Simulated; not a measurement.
# Ag5Se4Rb2, r2SCAN: a self-consistent calculation at fixed positions

Program: an electronic-structure code (development build), plane waves with its own PAW datasets. The cell is a crystal's, with a point defect. It was generated, and needn't be a real material.

## Input

Lengths are in Å, energies in eV and positions fractional. Keys for the starting density, mixing and convergence are left out.

```yaml
crystal:
  lattice:
    - [-0.010785, 4.394709, -0.004614]
    - [8.287438, -2.217733, -0.030575]
    - [3.602529, -0.000312, -8.207462]
  atoms:
    - { symbol: Ag, position: [0.036715, 0.119429, 0.572854] }
    - { symbol: Ag, position: [0.986573, 0.878314, 0.407437] }
    - { symbol: Se, position: [0.502536, 0.037119, 0.778826] }
    - { symbol: Se, position: [0.459094, 0.959129, 0.210646] }
    - { symbol: Ag, position: [0.405357, 0.81752, 0.663112] }
    - { symbol: Ag, position: [0.704975, 0.374089, 0.556833] }
    - { symbol: Ag, position: [0.353263, 0.622223, 0.439772] }
    - { symbol: Se, position: [0.176753, 0.435128, 0.287761] }
    - { symbol: Se, position: [0.804245, 0.586915, 0.700974] }
    - { symbol: Rb, position: [0.131786, 0.260274, 0.955233] }
    - { symbol: Rb, position: [0.848069, 0.705416, 0.05718] }
kpoints:
  mp_grid: { grid: [4, 3, 3], shift: [0.5, 0.5, 0.0] }
magnetization:
  spin_polarized: false
scf:
  occupations: { method: fermi_dirac }
  lower_state_search: "off"
hamiltonian:
  pseudopotentials: { kind: paw }
  xc: r2scan
basis:
  ecutwfc: 500
```

## Result

- Free energy: -66492.9798 eV per cell, -6044.8163 eV per atom (its zero depends on the PAW datasets)
- Energy extrapolated to zero smearing: -66492.8881 eV per cell
- Valence electrons: 177
- k-points at the start of the run: 18
- Spin: not polarised

Electrons near each atom are the smooth valence density's integral over a sphere (radii in Å: Ag 1.40, Se 1.40, Rb 1.40). The spheres may overlap, only waves up to 11 Å⁻¹ are summed, and the values aren't ionic charges.

| Atom | Electrons |
|---|---|
| Ag 1 | 17.93 |
| Ag 2 | 18.03 |
| Se 3 | 15.06 |
| Se 4 | 14.98 |
| Ag 5 | 18.04 |
| Ag 6 | 18.02 |
| Ag 7 | 18.08 |
| Se 8 | 14.99 |
| Se 9 | 15.00 |
| Rb 10 | 7.46 |
| Rb 11 | 7.49 |

Long-wave Fourier components of the smooth valence density, as its integral over the cell times exp(-iG·r), in electrons:

| h k l | d, Å | Re | Im |
|---|---|---|---|
| 0 0 1 | 8.193 | -60.3 | 12.2 |
| 0 1 0 | 7.570 | 7.75 | 17.9 |
| 0 1 1 | 7.204 | 14.0 | -1.09 |
| 0 1 -1 | 4.692 | 2.97 | -14.1 |
| 0 1 2 | 4.433 | -17.0 | -15.5 |
| 1 -1 0 | 4.226 | -13.3 | 4.85 |
| 1 0 0 | 4.214 | -4.29 | -10.3 |
| 0 2 1 | 4.133 | 19.3 | -16.5 |
| 0 0 2 | 4.096 | -5.93 | -14.8 |
| 1 -1 -1 | 3.939 | -24.3 | 5.87 |
| 1 0 1 | 3.936 | -31.0 | -9.82 |
| 0 2 0 | 3.785 | 18.8 | 7.32 |
| 0 2 2 | 3.602 | -36.9 | -0.13 |
| 1 -1 1 | 3.597 | 13.1 | -13.7 |

This state isn't known to be the ground state.
